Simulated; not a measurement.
# Be4O4, Hartree-Fock: a self-consistent calculation at fixed positions

Program: an electronic-structure code (development build), plane waves with its own PAW datasets. The cell is strained, with displaced atoms. It was generated, and needn't be a real material.

## Input

Lengths are in Å, energies in eV and positions fractional. Keys for the starting density, mixing and convergence are left out.

```yaml
crystal:
  lattice:
    - [4.223947, 2.420011, 0.029688]
    - [-1.408528, 2.420955, -0.008326]
    - [1.438703, 2.4227, 4.474433]
  atoms:
    - { symbol: Be, position: [0.413334, 0.739344, 0.513814] }
    - { symbol: Be, position: [0.907913, 0.257538, 0.494016] }
    - { symbol: Be, position: [0.325125, 0.005687, 1.9e-05] }
    - { symbol: Be, position: [0.828895, 0.509923, 0.011826] }
    - { symbol: O, position: [0.225554, 0.552037, 0.863023] }
    - { symbol: O, position: [0.731208, 0.044643, 0.885012] }
    - { symbol: O, position: [0.143834, 0.802606, 0.371167] }
    - { symbol: O, position: [0.648618, 0.298733, 0.379699] }
kpoints:
  mp_grid: { grid: [3, 4, 2], shift: [0, 0, 0] }
magnetization:
  spin_polarized: false
scf:
  occupations: { method: fermi_dirac }
hamiltonian:
  pseudopotentials: { kind: paw }
  xc: hf
basis:
  ecutwfc: 420
```

## Result

The hybrid ran on the mesh above. Its free energy and density were then corrected to a 4×7×4 mesh, by adding the change that a PBE run showed between the two meshes.

- Free energy: -2612.3850 eV per cell, -326.5481 eV per atom (its zero depends on the PAW datasets)
- Valence electrons: 32
- k-points at the start of the run: 14
- Spin: not polarised

Electrons near each atom are the smooth valence density's integral over a sphere (radii in Å: Be 1.31, O 0.95). The spheres may overlap, only waves up to 11 Å⁻¹ are summed, and the values aren't ionic charges.

| Atom | Electrons |
|---|---|
| Be 1 | 3.89 |
| Be 2 | 3.74 |
| Be 3 | 3.53 |
| Be 4 | 3.92 |
| O 5 | 6.01 |
| O 6 | 5.95 |
| O 7 | 5.96 |
| O 8 | 6.01 |

Long-wave Fourier components of the smooth valence density, as the integral over the cell of the density times exp(-iG·r), in electrons:

| h k l | d, Å | Re | Im |
|---|---|---|---|
| 0 0 1 | 4.463 | -0.08 | 0.03 |
| 1 0 1 | 4.296 | 0.62 | 0.16 |
| 1 0 0 | 4.252 | 0.34 | 0.15 |
| 0 1 0 | 2.677 | 0.10 | 0.17 |
| 0 1 1 | 2.668 | 0.28 | -0.26 |
| 1 0 2 | 2.553 | -0.55 | 1.81 |
| 1 0 -1 | 2.525 | -0.29 | 0.26 |
| 1 -1 0 | 2.435 | -8.29 | 0.62 |
| 2 0 1 | 2.434 | -8.21 | -0.02 |
| 1 1 1 | 2.421 | -8.55 | -0.70 |
| 0 0 2 | 2.232 | 0.53 | 14.3 |
| 2 0 2 | 2.148 | 8.50 | -7.89 |
| 1 -1 1 | 2.148 | -7.68 | 8.58 |
| 1 1 2 | 2.129 | -8.88 | 7.02 |

This state isn't known to be the ground state.
